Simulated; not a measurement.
# Pb2Ti2O6, PBE +U: a self-consistent calculation at fixed positions

Program: an electronic-structure code (development build), plane waves with its own PAW datasets. The cell matches entry 2107526 of the Crystallography Open Database, at 1.019 times its volume per atom.

## Input

Lengths are in Å, energies in eV and positions fractional. Keys for the starting density, mixing and convergence are left out.

```yaml
crystal:
  lattice:
    - [3.9687714, 0.0, 0.0]
    - [0.0, 7.9375428, 0.0]
    - [0.0, 0.0, 4.06599045]
  atoms:
    - { symbol: Pb, position: [0.0, 0.0, 0.0] }
    - { symbol: Pb, position: [0.0, 0.5, 0.0] }
    - { symbol: Ti, position: [0.5, 0.25, 0.525] }
    - { symbol: Ti, position: [0.5, 0.75, 0.525] }
    - { symbol: O, position: [0.5, 0.25, 0.072] }
    - { symbol: O, position: [0.5, 0.75, 0.072] }
    - { symbol: O, position: [0.5, 0.0, 0.572] }
    - { symbol: O, position: [0.5, 0.5, 0.572] }
    - { symbol: O, position: [0.0, 0.25, 0.572] }
    - { symbol: O, position: [0.0, 0.75, 0.572] }
kpoints:
  mp_grid: { grid: [5, 3, 5], shift: [0.0, 0.0, 0.0] }
magnetization:
  spin_polarized: true
scf:
  occupations: { method: tetrahedron }
hamiltonian:
  pseudopotentials: { kind: paw }
  xc: pbe
  hubbard:
    projectors: all-electron-ortho-atomic
    sites: [{ species: Ti, l: d, u_eff: 3.54 }]
basis:
  ecutwfc: 420
```

## Result

- Free energy: -32218.7781 eV per cell, -3221.8778 eV per atom (its zero depends on the PAW datasets)
- Valence electrons: 88
- k-points at the start of the run: 18
- Spin: collinear, with every site's spin moment under 0.01 μB

Electrons near each atom are the smooth valence density's integral over a sphere (radii in Å: Pb 1.40, Ti 1.40, O 0.95). The spheres may overlap, only waves up to 11 Å⁻¹ are summed, and the values aren't ionic charges.

| Atom | Electrons |
|---|---|
| Pb 1 | 11.78 |
| Pb 2 | 11.78 |
| Ti 3 | 11.71 |
| Ti 4 | 11.71 |
| O 5 | 5.69 |
| O 6 | 5.69 |
| O 7 | 5.70 |
| O 8 | 5.70 |
| O 9 | 5.70 |
| O 10 | 5.70 |

Long-wave Fourier components of the smooth valence density, as its integral over the cell times exp(-iG·r), in electrons:

| h k l | d, Å | Re | Im |
|---|---|---|---|
| 0 0 1 | 4.066 | -7.38 | 7.15 |
| 0 2 0 | 3.969 | -8.59 | 0.00 |
| 1 0 0 | 3.969 | -8.59 | 0.00 |
| 0 2 1 | 2.840 | 19.7 | 1.69 |
| 0 2 -1 | 2.840 | 19.7 | -1.69 |
| 1 0 1 | 2.840 | 19.7 | 1.70 |
| 1 0 -1 | 2.840 | 19.7 | -1.70 |
| 1 2 0 | 2.806 | 18.7 | 0.00 |
| 1 -2 0 | 2.806 | 18.7 | 0.00 |
| 1 2 1 | 2.310 | 19.3 | -7.85 |
| 1 2 -1 | 2.310 | 19.3 | 7.85 |
| 1 -2 1 | 2.310 | 19.3 | -7.85 |
| 1 -2 -1 | 2.310 | 19.3 | 7.85 |
| 0 0 2 | 2.033 | 29.5 | -17.7 |

This state isn't known to be the ground state.
